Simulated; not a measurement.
# Au2Rb2Te2, r2SCAN: a self-consistent calculation at fixed positions

Program: an electronic-structure code (development build), plane waves with its own PAW datasets. The cell is a known structure type with other elements put in, at an estimated volume. It was generated, and needn't be a real material.

## Input

Lengths are in Å, energies in eV and positions fractional. Keys for the starting density, mixing and convergence are left out.

```yaml
crystal:
  lattice:
    - [3.513442, 4.316426, 0.0]
    - [3.513442, -4.316426, 0.0]
    - [0.0, 0.0, -6.987512]
  atoms:
    - { symbol: Au, position: [0.0, 0.0, 0.0] }
    - { symbol: Au, position: [0.0, 0.0, 0.5] }
    - { symbol: Rb, position: [0.369, 0.631, 0.75] }
    - { symbol: Rb, position: [0.631, 0.369, 0.25] }
    - { symbol: Te, position: [0.7933, 0.2067, 0.75] }
    - { symbol: Te, position: [0.2067, 0.7933, 0.25] }
kpoints:
  mp_grid: { grid: [4, 4, 3], shift: [0.5, 0.5, 0.5] }
magnetization:
  spin_polarized: false
scf:
  occupations: { method: fermi_dirac, width: 0.042 }
  lower_state_search: "off"
hamiltonian:
  pseudopotentials: { kind: paw }
  xc: r2scan
basis:
  ecutwfc: 500
```

## Result

- Free energy: -46876.9537 eV per cell, -7812.8256 eV per atom (its zero depends on the PAW datasets)
- Energy extrapolated to zero smearing: -46876.9537 eV per cell
- Valence electrons: 88
- k-points at the start of the run: 12
- Spin: not polarised

Electrons near each atom are the smooth valence density's integral over a sphere (radii in Å: Au 1.40, Rb 1.40, Te 1.40). The spheres may overlap, only waves up to 11 Å⁻¹ are summed, and the values aren't ionic charges.

| Atom | Electrons |
|---|---|
| Au 1 | 18.00 |
| Au 2 | 18.00 |
| Rb 3 | 7.47 |
| Rb 4 | 7.47 |
| Te 5 | 14.34 |
| Te 6 | 14.34 |

Long-wave Fourier components of the smooth valence density, as the integral over the cell of the density times exp(-iG·r), in electrons:

| h k l | d, Å | Re | Im |
|---|---|---|---|
| 0 1 0 | 5.450 | 30.6 | 0.00 |
| 1 0 0 | 5.450 | 30.6 | 0.00 |
| 1 -1 0 | 4.316 | 8.02 | 0.00 |
| 0 1 1 | 4.297 | 14.7 | 0.00 |
| 0 1 -1 | 4.297 | -14.7 | 0.00 |
| 1 0 1 | 4.297 | -14.7 | 0.00 |
| 1 0 -1 | 4.297 | 14.7 | 0.00 |
| 1 -1 1 | 3.672 | -21.6 | 0.00 |
| 1 -1 -1 | 3.672 | 21.6 | 0.00 |
| 1 1 0 | 3.513 | 57.4 | 0.00 |
| 0 0 2 | 3.494 | -4.87 | 0.00 |
| 0 1 2 | 2.941 | 23.8 | 0.00 |
| 0 1 -2 | 2.941 | 23.8 | 0.00 |
| 1 0 2 | 2.941 | 23.8 | 0.00 |

This state isn't known to be the ground state.
